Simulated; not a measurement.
# Si2Au2Er2, r2SCAN: a self-consistent calculation at fixed positions

Program: an electronic-structure code (development build), plane waves with its own PAW datasets. The cell is a known structure type with other elements put in, then strained and with its atoms displaced. It was generated, and needn't be a real material.

## Input

Lengths are in Å, energies in eV and positions fractional. Keys for the starting density, mixing and convergence are left out.

```yaml
crystal:
  lattice:
    - [4.373499, 0.005152, 0.00153]
    - [-2.182288, 3.793705, -0.000501]
    - [0.002705, 0.00054, 7.732661]
  atoms:
    - { symbol: Si, position: [0.318594, 0.602455, 0.771561] }
    - { symbol: Si, position: [0.726782, 0.337051, 0.237427] }
    - { symbol: Au, position: [0.312581, 0.657074, 0.258022] }
    - { symbol: Au, position: [0.628941, 0.322251, 0.73407] }
    - { symbol: Er, position: [0.004318, 0.038479, 0.987163] }
    - { symbol: Er, position: [0.023856, 0.016003, 0.498568] }
kpoints:
  mp_grid: { grid: [5, 5, 3], shift: [0.5, 0.0, 0.5] }
magnetization:
  spin_polarized: false
scf:
  occupations: { method: fermi_dirac, width: 0.1177 }
  lower_state_search: standard
hamiltonian:
  pseudopotentials: { kind: paw }
  xc: r2scan
basis:
  ecutwfc: 500
```

## Result

- Free energy: -51802.5732 eV per cell, -8633.7622 eV per atom (its zero depends on the PAW datasets)
- Energy extrapolated to zero smearing: -51802.1041 eV per cell
- Valence electrons: 90
- k-points at the start of the run: 38
- Spin: not polarised

Electrons near each atom are the smooth valence density's integral over a sphere (radii in Å: Si 1.40, Au 1.40, Er 1.40). The spheres may overlap, only waves up to 11 Å⁻¹ are summed, and the values aren't ionic charges.

| Atom | Electrons |
|---|---|
| Si 1 | 3.57 |
| Si 2 | 3.55 |
| Au 3 | 18.10 |
| Au 4 | 18.11 |
| Er 5 | 19.96 |
| Er 6 | 19.92 |

Long-wave Fourier components of the smooth valence density, as its integral over the cell times exp(-iG·r), in electrons:

| h k l | d, Å | Re | Im |
|---|---|---|---|
| 0 0 1 | 7.733 | -1.98 | 1.37 |
| 0 0 2 | 3.866 | 1.74 | 1.84 |
| 0 1 0 | 3.796 | 16.2 | -7.05 |
| 1 0 0 | 3.794 | 16.9 | -5.59 |
| 1 -1 0 | 3.786 | 18.2 | 1.87 |
| 0 1 1 | 3.408 | 20.8 | 0.61 |
| 0 1 -1 | 3.408 | -20.3 | -3.69 |
| 1 0 1 | 3.407 | -17.3 | -1.74 |
| 1 0 -1 | 3.405 | 19.6 | 4.75 |
| 1 -1 1 | 3.401 | 20.4 | 9.65 |
| 1 -1 -1 | 3.400 | -19.9 | 0.21 |
| 0 1 2 | 2.709 | 35.3 | -1.25 |
| 1 0 2 | 2.709 | 41.2 | 3.19 |
| 0 1 -2 | 2.709 | 40.2 | -6.36 |

This state isn't known to be the ground state.
